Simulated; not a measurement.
# BaMg4Si3, PBE: a self-consistent calculation at fixed positions

Program: an electronic-structure code (development build), plane waves with its own PAW datasets. The cell is a slab in vacuum. It was generated, and needn't be a real material.

## Input

Lengths are in Å, energies in eV and positions fractional. Keys for the starting density, mixing and convergence are left out.

```yaml
crystal:
  lattice:
    - [4.735229, 0.0, 0.0]
    - [0.020757, 4.633071, 0.0]
    - [0.0, 0.0, 16.449805]
  atoms:
    - { symbol: Ba, position: [0.019786, 0.979098, 0.312554] }
    - { symbol: Mg, position: [0.980271, 0.525009, 0.486133] }
    - { symbol: Mg, position: [0.50079, 0.030627, 0.483178] }
    - { symbol: Mg, position: [0.014398, 0.493755, 0.139477] }
    - { symbol: Mg, position: [0.496481, 0.976939, 0.135415] }
    - { symbol: Si, position: [0.069199, 0.976319, 0.036205] }
    - { symbol: Si, position: [0.49299, 0.492158, 0.410796] }
    - { symbol: Si, position: [0.551684, 0.436585, 0.244029] }
kpoints:
  mp_grid: { grid: [4, 4, 1], shift: [0.0, 0.5, 0.0] }
magnetization:
  spin_polarized: false
scf:
  occupations: { method: fermi_dirac }
  lower_state_search: "off"
hamiltonian:
  pseudopotentials: { kind: paw }
  xc: pbe
basis:
  ecutwfc: 420
```

## Result

- Free energy: -15550.4010 eV per cell, -1943.8001 eV per atom (its zero depends on the PAW datasets)
- Energy extrapolated to zero smearing: -15550.3207 eV per cell
- Valence electrons: 62
- k-points at the start of the run: 8
- Spin: not polarised

Electrons near each atom are the smooth valence density's integral over a sphere (radii in Å: Ba 1.40, Mg 1.40, Si 1.40). The spheres may overlap, only waves up to 11 Å⁻¹ are summed, and the values aren't ionic charges.

| Atom | Electrons |
|---|---|
| Ba 1 | 7.40 |
| Mg 2 | 8.85 |
| Mg 3 | 8.92 |
| Mg 4 | 8.85 |
| Mg 5 | 8.89 |
| Si 6 | 2.85 |
| Si 7 | 3.22 |
| Si 8 | 3.06 |

Long-wave Fourier components of the smooth valence density, as the integral over the cell of the density times exp(-iG·r), in electrons:

| h k l | d, Å | Re | Im |
|---|---|---|---|
| 0 0 1 | 16.450 | -9.74 | -32.4 |
| 0 0 2 | 8.225 | 10.6 | -7.46 |
| 0 0 3 | 5.483 | -23.0 | -13.2 |
| 1 0 0 | 4.735 | 3.41 | -0.97 |
| 0 1 0 | 4.633 | 3.62 | 0.67 |
| 1 0 1 | 4.550 | 0.71 | -4.61 |
| 1 0 -1 | 4.550 | 2.41 | 0.17 |
| 0 1 1 | 4.460 | 2.41 | -1.52 |
| 0 1 -1 | 4.460 | 1.59 | 3.43 |
| 0 0 4 | 4.112 | 1.70 | 6.27 |
| 1 0 2 | 4.104 | -2.40 | 1.12 |
| 1 0 -2 | 4.104 | -0.62 | -0.73 |
| 0 1 2 | 4.037 | -0.04 | 1.48 |
| 0 1 -2 | 4.037 | -1.33 | -1.17 |

This state isn't known to be the ground state.
